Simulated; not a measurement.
# Au4I4, PBEsol: a self-consistent calculation at fixed positions

Program: an electronic-structure code (development build), plane waves with its own PAW datasets. The cell matches entry 9008986 of the Crystallography Open Database, at 1.045 times its volume per atom.

## Input

Lengths are in Å, energies in eV and positions fractional. Keys for the starting density, mixing and convergence are left out.

```yaml
crystal:
  lattice:
    - [4.41475667, 0.0, 0.0]
    - [0.0, 4.41475667, 0.0]
    - [0.0, 0.0, 13.93439289]
  atoms:
    - { symbol: Au, position: [0.0, 0.0, 0.0] }
    - { symbol: Au, position: [0.5, 0.0, 0.5] }
    - { symbol: Au, position: [0.5, 0.5, 0.0] }
    - { symbol: Au, position: [0.0, 0.5, 0.5] }
    - { symbol: I, position: [0.25, 0.25, 0.153] }
    - { symbol: I, position: [0.25, 0.25, 0.653] }
    - { symbol: I, position: [0.75, 0.75, 0.347] }
    - { symbol: I, position: [0.75, 0.75, 0.847] }
kpoints:
  mp_grid: { grid: [4, 4, 2], shift: [0.5, 0.5, 0.0] }
magnetization:
  spin_polarized: false
scf:
  occupations: { method: fermi_dirac }
  lower_state_search: "off"
hamiltonian:
  pseudopotentials: { kind: paw }
  xc: pbesol
basis:
  ecutwfc: 420
```

## Result

- Free energy: -81757.2987 eV per cell, -10219.6623 eV per atom (its zero depends on the PAW datasets)
- Energy extrapolated to zero smearing: -81757.2987 eV per cell
- Valence electrons: 144
- k-points at the start of the run: 6
- Spin: not polarised

Electrons near each atom are the smooth valence density's integral over a sphere (radii in Å: Au 1.40, I 1.40). The spheres may overlap, only waves up to 11 Å⁻¹ are summed, and the values aren't ionic charges.

| Atom | Electrons |
|---|---|
| Au 1 | 17.77 |
| Au 2 | 17.77 |
| Au 3 | 17.77 |
| Au 4 | 17.77 |
| I 5 | 15.08 |
| I 6 | 15.08 |
| I 7 | 15.08 |
| I 8 | 15.08 |

Long-wave Fourier components of the smooth valence density, as its integral over the cell times exp(-iG·r), in electrons:

| h k l | d, Å | Re | Im |
|---|---|---|---|
| 0 0 2 | 6.967 | 48.0 | 0.00 |
| 0 1 2 | 3.729 | -44.3 | 0.00 |
| 0 1 -2 | 3.729 | 44.3 | 0.00 |
| 1 0 2 | 3.729 | -44.3 | 0.00 |
| 1 0 -2 | 3.729 | 44.3 | 0.00 |
| 0 0 4 | 3.484 | 17.8 | 0.00 |
| 1 1 0 | 3.122 | -41.4 | 0.00 |
| 1 -1 0 | 3.122 | 41.4 | 0.00 |
| 1 1 1 | 3.046 | 47.3 | 0.00 |
| 1 1 -1 | 3.046 | 47.3 | 0.00 |
| 1 -1 1 | 3.046 | 47.3 | 0.00 |
| 1 -1 -1 | 3.046 | 47.3 | 0.00 |
| 1 1 2 | 2.849 | 13.3 | 0.00 |
| 1 1 -2 | 2.849 | 13.3 | 0.00 |

This state isn't known to be the ground state.
